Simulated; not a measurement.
# TbN, HSE06: a self-consistent calculation at fixed positions

Program: an electronic-structure code (development build), plane waves with its own PAW datasets. The cell is a known structure type with other elements put in, at an estimated volume. It was generated, and needn't be a real material.

## Input

Lengths are in Å, energies in eV and positions fractional. Keys for the starting density, mixing and convergence are left out.

```yaml
crystal:
  lattice:
    - [0.0, 2.506445, 2.506445]
    - [2.506445, 0.0, 2.506445]
    - [2.506445, 2.506445, 0.0]
  atoms:
    - { symbol: Tb, position: [0.0, 0.0, 0.0] }
    - { symbol: "N", position: [0.5, 0.5, 0.5] }
kpoints:
  mp_grid: { grid: [4, 4, 4], shift: [0, 0, 0] }
magnetization:
  spin_polarized: false
scf:
  occupations: { method: fermi_dirac, width: 0.0106 }
hamiltonian:
  pseudopotentials: { kind: paw }
  xc: hse06
basis:
  ecutwfc: 420
```

## Result

The hybrid ran on the mesh above. Its free energy and density were then corrected to a 6×6×6 mesh, by adding the change that a PBE run showed between the two meshes.

- Free energy: -10325.5665 eV per cell, -5162.7832 eV per atom (its zero depends on the PAW datasets)
- Valence electrons: 24
- Spin: not polarised

Electrons near each atom are the smooth valence density's integral over a sphere (radii in Å: Tb 1.40, N 1.02). The spheres may overlap, only waves up to 11 Å⁻¹ are summed, and the values aren't ionic charges.

| Atom | Electrons |
|---|---|
| Tb 1 | 16.75 |
| N 2 | 4.81 |

Long-wave Fourier components of the smooth valence density, as its integral over the cell times exp(-iG·r), in electrons:

| h k l | d, Å | Re | Im |
|---|---|---|---|
| 0 0 1 | 2.894 | 7.77 | 0.00 |
| 0 1 0 | 2.894 | 7.77 | 0.00 |
| 1 0 0 | 2.894 | 7.76 | 0.00 |
| 1 1 1 | 2.894 | 7.77 | 0.00 |
| 0 1 1 | 2.506 | 12.8 | 0.00 |
| 1 0 1 | 2.506 | 12.8 | 0.00 |
| 1 1 0 | 2.506 | 12.8 | 0.00 |
| 1 2 1 | 1.772 | 7.85 | 0.00 |
| 2 1 1 | 1.772 | 7.85 | 0.00 |
| 0 1 -1 | 1.772 | 7.85 | 0.00 |
| 1 0 -1 | 1.772 | 7.85 | 0.00 |
| 1 1 2 | 1.772 | 7.85 | 0.00 |
| 1 -1 0 | 1.772 | 7.85 | 0.00 |
| 0 1 2 | 1.511 | 3.74 | 0.00 |

This state isn't known to be the ground state.
